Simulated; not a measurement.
# Pd2Sb2La, LDA: a self-consistent calculation at fixed positions

Program: an electronic-structure code (development build), plane waves with its own PAW datasets. The cell is a known structure type with other elements put in, at an estimated volume. It was generated, and needn't be a real material.

## Input

Lengths are in Å, energies in eV and positions fractional. Keys for the starting density, mixing and convergence are left out.

```yaml
crystal:
  lattice:
    - [0.0, 4.731072, 0.0]
    - [4.731072, 0.0, 0.0]
    - [2.365536, 2.365536, -5.472963]
  atoms:
    - { symbol: Pd, position: [0.75, 0.25, 0.5], spin: 1, spin_axis: [0.94991, -0.16185, 0.26737] }
    - { symbol: Pd, position: [0.25, 0.75, 0.5], spin: 1, spin_axis: [0.71131, 0.31876, 0.62645] }
    - { symbol: Sb, position: [0.375, 0.375, 0.25] }
    - { symbol: Sb, position: [0.625, 0.625, 0.75] }
    - { symbol: La, position: [0.0, 0.0, 0.0] }
kpoints:
  mp_grid: { grid: [4, 4, 4], shift: [0.0, 0.0, 0.0] }
magnetization:
  noncollinear: true
  spin_orbit: false
scf:
  occupations: { method: fermi_dirac }
hamiltonian:
  pseudopotentials: { kind: paw }
  xc: lda
basis:
  ecutwfc: 420
```

## Result

- Free energy: -32440.7316 eV per cell, -6488.1463 eV per atom (its zero depends on the PAW datasets)
- Energy extrapolated to zero smearing: -32440.7050 eV per cell
- Valence electrons: 77
- k-points at the start of the run: 64 (the crystal's symmetry wasn't imposed)
- Spin: spinor wavefunctions, with every site's spin moment under 0.01 μB

Electrons near each atom are the smooth valence density's integral over a sphere (radii in Å: Pd 1.40, Sb 1.40, La 1.40). The spheres may overlap, only waves up to 11 Å⁻¹ are summed, and the values aren't ionic charges.

| Atom | Electrons |
|---|---|
| Pd 1 | 17.29 |
| Pd 2 | 17.29 |
| Sb 3 | 13.23 |
| Sb 4 | 13.23 |
| La 5 | 8.08 |

Long-wave Fourier components of the smooth valence density, as the integral over the cell of the density times exp(-iG·r), in electrons:

| h k l | d, Å | Re | Im |
|---|---|---|---|
| 0 0 1 | 5.473 | -23.7 | 0.00 |
| 0 1 0 | 4.343 | -9.62 | 0.00 |
| 0 1 1 | 4.343 | -9.62 | 0.00 |
| 1 0 0 | 4.343 | -9.62 | 0.00 |
| 1 0 1 | 4.343 | -9.62 | 0.00 |
| 1 1 1 | 3.345 | -1.35 | 0.00 |
| 1 -1 0 | 3.345 | -1.35 | 0.00 |
| 0 1 2 | 2.889 | 15.8 | 0.00 |
| 0 1 -1 | 2.889 | 15.8 | 0.00 |
| 1 0 2 | 2.889 | 15.8 | 0.00 |
| 1 0 -1 | 2.889 | 15.8 | 0.00 |
| 1 1 0 | 2.854 | 26.0 | 0.00 |
| 1 1 2 | 2.854 | 26.0 | 0.00 |
| 1 -1 1 | 2.854 | 26.0 | 0.00 |

This state isn't known to be the ground state.
